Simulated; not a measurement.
# In4As4Na4, PBE with spin-orbit coupling: a self-consistent calculation at fixed positions

Program: an electronic-structure code (development build), plane waves with its own PAW datasets. The cell is a known structure type with other elements put in, then strained and with its atoms displaced. It was generated, and needn't be a real material.

## Input

Lengths are in Å, energies in eV and positions fractional. Keys for the starting density, mixing and convergence are left out.

```yaml
crystal:
  lattice:
    - [7.416638, 0.000863, 0.004851]
    - [0.000509, 4.395424, -0.001268]
    - [0.005151, -0.002282, 7.897859]
  atoms:
    - { symbol: In, position: [0.344125, 0.754222, 0.068498] }
    - { symbol: In, position: [0.145737, 0.257571, 0.57437] }
    - { symbol: In, position: [0.863756, 0.747347, 0.418109] }
    - { symbol: In, position: [0.662877, 0.239018, 0.908356] }
    - { symbol: As, position: [0.716584, 0.720452, 0.124371] }
    - { symbol: As, position: [0.786814, 0.252141, 0.613137] }
    - { symbol: As, position: [0.23818, 0.758137, 0.395013] }
    - { symbol: As, position: [0.260794, 0.263374, 0.875716] }
    - { symbol: Na, position: [0.481871, 0.743137, 0.683306] }
    - { symbol: Na, position: [0.00971, 0.274681, 0.174603] }
    - { symbol: Na, position: [0.99554, 0.743845, 0.826775] }
    - { symbol: Na, position: [0.524706, 0.263445, 0.324798] }
kpoints:
  mp_grid: { grid: [3, 4, 3], shift: [0.5, 0.0, 0.5] }
magnetization:
  noncollinear: true
  spin_orbit: true
scf:
  occupations: { method: fermi_dirac }
hamiltonian:
  pseudopotentials: { kind: paw_fr }
  xc: pbe
basis:
  ecutwfc: 420
```

## Result

- Free energy: -47771.1916 eV per cell, -3980.9326 eV per atom (its zero depends on the PAW datasets)
- Energy extrapolated to zero smearing: -47771.1128 eV per cell
- Valence electrons: 148
- k-points at the start of the run: 19
- Spin: spinor wavefunctions, with every site's spin moment under 0.01 μB

Electrons near each atom are the smooth valence density's integral over a sphere (radii in Å: In 1.40, As 1.40, Na 1.40). The spheres may overlap, only waves up to 11 Å⁻¹ are summed, and the values aren't ionic charges.

| Atom | Electrons |
|---|---|
| In 1 | 11.54 |
| In 2 | 11.65 |
| In 3 | 11.60 |
| In 4 | 11.56 |
| As 5 | 14.12 |
| As 6 | 14.20 |
| As 7 | 14.12 |
| As 8 | 14.15 |
| Na 9 | 8.33 |
| Na 10 | 8.33 |
| Na 11 | 8.35 |
| Na 12 | 8.32 |

Long-wave Fourier components of the smooth valence density, as its integral over the cell times exp(-iG·r), in electrons:

| h k l | d, Å | Re | Im |
|---|---|---|---|
| 0 0 1 | 7.898 | -1.46 | 1.71 |
| 1 0 0 | 7.417 | 2.70 | -0.70 |
| 1 0 1 | 5.410 | -11.2 | 1.67 |
| 1 0 -1 | 5.403 | -15.9 | -1.08 |
| 0 1 0 | 4.395 | -4.97 | -0.04 |
| 0 0 2 | 3.949 | 7.20 | 2.27 |
| 0 1 -1 | 3.842 | -23.8 | -0.71 |
| 0 1 1 | 3.840 | 20.7 | 2.28 |
| 1 1 0 | 3.782 | 1.86 | -4.57 |
| 1 -1 0 | 3.781 | -3.46 | 1.97 |
| 2 0 0 | 3.708 | -26.2 | -0.22 |
| 1 0 2 | 3.487 | 20.5 | -3.82 |
| 1 0 -2 | 3.484 | -16.0 | -3.14 |
| 1 -1 1 | 3.412 | 4.71 | -0.37 |

This state isn't known to be the ground state.
